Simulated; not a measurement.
# Au4Pb2Sb4, PBE: a self-consistent calculation at fixed positions

Program: an electronic-structure code (development build), plane waves with its own PAW datasets. The cell is a slab in vacuum. It was generated, and needn't be a real material.

## Input

Lengths are in Å, energies in eV and positions fractional. Keys for the starting density, mixing and convergence are left out.

```yaml
crystal:
  lattice:
    - [13.227674, 0.0, 0.0]
    - [0.587707, 3.428952, 0.0]
    - [0.0, 0.0, 17.604036]
  atoms:
    - { symbol: Au, position: [0.566983, 0.428473, 0.279976] }
    - { symbol: Au, position: [0.192875, 0.138873, 0.09463] }
    - { symbol: Au, position: [0.879989, 0.755285, 0.196912] }
    - { symbol: Au, position: [0.472043, 0.960888, 0.037889] }
    - { symbol: Pb, position: [0.668141, 0.376472, 0.13447] }
    - { symbol: Pb, position: [0.093186, 0.143727, 0.25174] }
    - { symbol: Sb, position: [0.916167, 0.733139, 0.051639] }
    - { symbol: Sb, position: [0.366649, 0.017613, 0.147704] }
    - { symbol: Sb, position: [0.041077, 0.166123, 0.022137] }
    - { symbol: Sb, position: [0.401379, 0.484644, 0.231] }
kpoints:
  mp_grid: { grid: [2, 5, 1], shift: [0.5, 0.5, 0.0] }
magnetization:
  spin_polarized: false
scf:
  occupations: { method: fermi_dirac, width: 0.0818 }
  lower_state_search: "off"
hamiltonian:
  pseudopotentials: { kind: paw }
  xc: pbe
basis:
  ecutwfc: 420
```

## Result

- Free energy: -102336.8462 eV per cell, -10233.6846 eV per atom (its zero depends on the PAW datasets)
- Energy extrapolated to zero smearing: -102336.7637 eV per cell
- Valence electrons: 164
- k-points at the start of the run: 5
- Spin: not polarised

Electrons near each atom are the smooth valence density's integral over a sphere (radii in Å: Au 1.40, Pb 1.40, Sb 1.40). The spheres may overlap, only waves up to 11 Å⁻¹ are summed, and the values aren't ionic charges.

| Atom | Electrons |
|---|---|
| Au 1 | 17.90 |
| Au 2 | 18.07 |
| Au 3 | 17.71 |
| Au 4 | 17.84 |
| Pb 5 | 11.87 |
| Pb 6 | 11.85 |
| Sb 7 | 13.49 |
| Sb 8 | 13.99 |
| Sb 9 | 13.66 |
| Sb 10 | 13.89 |

Long-wave Fourier components of the smooth valence density, as its integral over the cell times exp(-iG·r), in electrons:

| h k l | d, Å | Re | Im |
|---|---|---|---|
| 0 0 1 | 17.604 | 84.3 | -108 |
| 1 0 0 | 13.038 | -5.43 | -11.6 |
| 1 0 1 | 10.477 | 4.38 | 0.58 |
| 1 0 -1 | 10.477 | 13.9 | -22.6 |
| 0 0 2 | 8.802 | -15.4 | -70.6 |
| 1 0 2 | 7.295 | 8.01 | -11.4 |
| 1 0 -2 | 7.295 | 26.5 | -2.09 |
| 2 0 0 | 6.519 | 34.7 | 8.12 |
| 2 0 1 | 6.113 | 21.4 | -4.11 |
| 2 0 -1 | 6.113 | 10.4 | 26.5 |
| 0 0 3 | 5.868 | -2.80 | -7.33 |
| 1 0 3 | 5.351 | -7.28 | -10.2 |
| 1 0 -3 | 5.351 | 11.1 | 7.79 |
| 2 0 2 | 5.239 | 23.1 | 5.75 |

This state isn't known to be the ground state.
